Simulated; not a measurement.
# Se, RPBE: a self-consistent calculation at fixed positions

Program: an electronic-structure code (development build), plane waves with its own PAW datasets. The system is an isolated atom, molecule or cluster in a periodic box.

## Input

Lengths are in Å, energies in eV and positions fractional. Keys for the starting density, mixing and convergence are left out.

```yaml
crystal:
  lattice:
    - [9.169475, 0.0, 0.0]
    - [0.0, 9.855956, 0.0]
    - [0.0, 0.0, 8.735622]
  atoms:
    - { symbol: Se, position: [0.228656, 0.842253, 0.563631] }
kpoints:
  mp_grid: { grid: [1, 1, 1], shift: [0.0, 0.0, 0.0] }
magnetization:
  spin_polarized: false
scf:
  occupations: { method: fermi_dirac }
  lower_state_search: "off"
hamiltonian:
  pseudopotentials: { kind: paw }
  xc: rpbe
basis:
  ecutwfc: 420
```

## Result

- Free energy: -5472.3221 eV per cell, -5472.3221 eV per atom (its zero depends on the PAW datasets)
- Energy extrapolated to zero smearing: -5472.1311 eV per cell
- Valence electrons: 16
- k-points at the start of the run: 1
- Spin: not polarised

Electrons near each atom are the smooth valence density's integral over a sphere (radii in Å: Se 1.40). The spheres may overlap, only waves up to 11 Å⁻¹ are summed, and the values aren't ionic charges.

| Atom | Electrons |
|---|---|
| Se 1 | 14.45 |

Long-wave Fourier components of the smooth valence density, as its integral over the cell times exp(-iG·r), in electrons:

| h k l | d, Å | Re | Im |
|---|---|---|---|
| 0 1 0 | 9.856 | 8.37 | 12.8 |
| 1 0 0 | 9.169 | 2.03 | -15.0 |
| 0 0 1 | 8.736 | -13.9 | 5.88 |
| 1 1 0 | 6.713 | 13.1 | -6.27 |
| 1 -1 0 | 6.713 | -11.0 | -9.52 |
| 0 1 1 | 6.537 | -12.0 | -8.07 |
| 0 1 -1 | 6.537 | -2.59 | -14.2 |
| 1 0 1 | 6.325 | 3.78 | 13.9 |
| 1 0 -1 | 6.325 | -7.32 | 12.4 |
| 1 1 1 | 5.323 | -9.17 | 10.3 |
| 1 1 -1 | 5.323 | -13.8 | 0.63 |
| 1 -1 1 | 5.323 | 13.1 | 4.27 |
| 1 -1 -1 | 5.323 | 6.10 | 12.4 |
| 0 2 0 | 4.928 | -5.40 | 12.4 |

This state isn't known to be the ground state.
